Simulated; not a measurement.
# Mo2O8Cl2Te2, a composed functional: a self-consistent calculation at fixed positions

Program: an electronic-structure code (development build), plane waves with its own PAW datasets. The cell is a known structure type with other elements put in, then strained and with its atoms displaced. It was generated, and needn't be a real material.

## Input

Lengths are in Å, energies in eV and positions fractional. Keys for the starting density, mixing and convergence are left out.

```yaml
crystal:
  lattice:
    - [7.118436, -0.083094, -0.016966]
    - [-0.083094, 7.111061, 0.049904]
    - [-0.012915, 0.037988, 5.316374]
  atoms:
    - { symbol: Mo, position: [0.754991, 0.252372, 0.995387] }
    - { symbol: Mo, position: [0.256593, 0.742668, 0.001922] }
    - { symbol: O, position: [0.256179, 0.959756, 0.197234] }
    - { symbol: O, position: [0.545472, 0.263983, 0.20811] }
    - { symbol: O, position: [0.248886, 0.53189, 0.201338] }
    - { symbol: O, position: [0.968272, 0.24816, 0.193141] }
    - { symbol: O, position: [0.747194, 0.038607, 0.797974] }
    - { symbol: O, position: [0.041225, 0.749053, 0.798675] }
    - { symbol: O, position: [0.736552, 0.459845, 0.80221] }
    - { symbol: O, position: [0.458388, 0.762996, 0.794253] }
    - { symbol: Cl, position: [0.241968, 0.240362, 0.700018] }
    - { symbol: Cl, position: [0.755659, 0.748681, 0.292411] }
    - { symbol: Te, position: [0.253553, 0.249739, 0.267213] }
    - { symbol: Te, position: [0.743622, 0.746761, 0.71701] }
kpoints:
  mp_grid: { grid: [3, 3, 4], shift: [0.0, 0.5, 0.5] }
magnetization:
  spin_polarized: false
scf:
  occupations: { method: fermi_dirac }
  lower_state_search: "off"
hamiltonian:
  pseudopotentials: { kind: paw }
  xc: { exchange: { slater: 0.49, rpbe: 0.51 }, correlation: pbe }
basis:
  ecutwfc: 420
```

## Result

- Free energy: -30097.4387 eV per cell, -2149.8171 eV per atom (its zero depends on the PAW datasets)
- Energy extrapolated to zero smearing: -30097.2989 eV per cell
- Valence electrons: 122
- k-points at the start of the run: 18
- Spin: not polarised

Electrons near each atom are the smooth valence density's integral over a sphere (radii in Å: Mo 1.40, O 0.95, Cl 1.28, Te 1.40). The spheres may overlap, only waves up to 11 Å⁻¹ are summed, and the values aren't ionic charges.

| Atom | Electrons |
|---|---|
| Mo 1 | 13.67 |
| Mo 2 | 13.64 |
| O 3 | 5.66 |
| O 4 | 5.66 |
| O 5 | 5.73 |
| O 6 | 5.70 |
| O 7 | 5.66 |
| O 8 | 5.64 |
| O 9 | 5.73 |
| O 10 | 5.71 |
| Cl 11 | 6.26 |
| Cl 12 | 6.28 |
| Te 13 | 14.28 |
| Te 14 | 14.21 |

Long-wave Fourier components of the smooth valence density, as its integral over the cell times exp(-iG·r), in electrons:

| h k l | d, Å | Re | Im |
|---|---|---|---|
| 1 0 0 | 7.117 | -1.10 | -0.24 |
| 0 1 0 | 7.109 | -0.68 | -0.26 |
| 0 0 1 | 5.316 | 28.1 | 0.00 |
| 1 -1 0 | 5.089 | 4.19 | 0.59 |
| 1 1 0 | 4.972 | -3.68 | -1.51 |
| 0 1 1 | 4.286 | -28.9 | -0.14 |
| 1 0 -1 | 4.268 | 28.9 | -0.55 |
| 1 0 1 | 4.250 | -28.3 | -1.40 |
| 0 1 -1 | 4.229 | 27.6 | -2.15 |
| 1 -1 -1 | 3.701 | -26.0 | 2.09 |
| 1 -1 1 | 3.652 | -26.8 | -0.06 |
| 1 1 1 | 3.643 | 27.7 | -0.29 |
| 1 1 -1 | 3.619 | 25.0 | -1.12 |
| 2 0 0 | 3.558 | -49.0 | -0.67 |

This state isn't known to be the ground state.
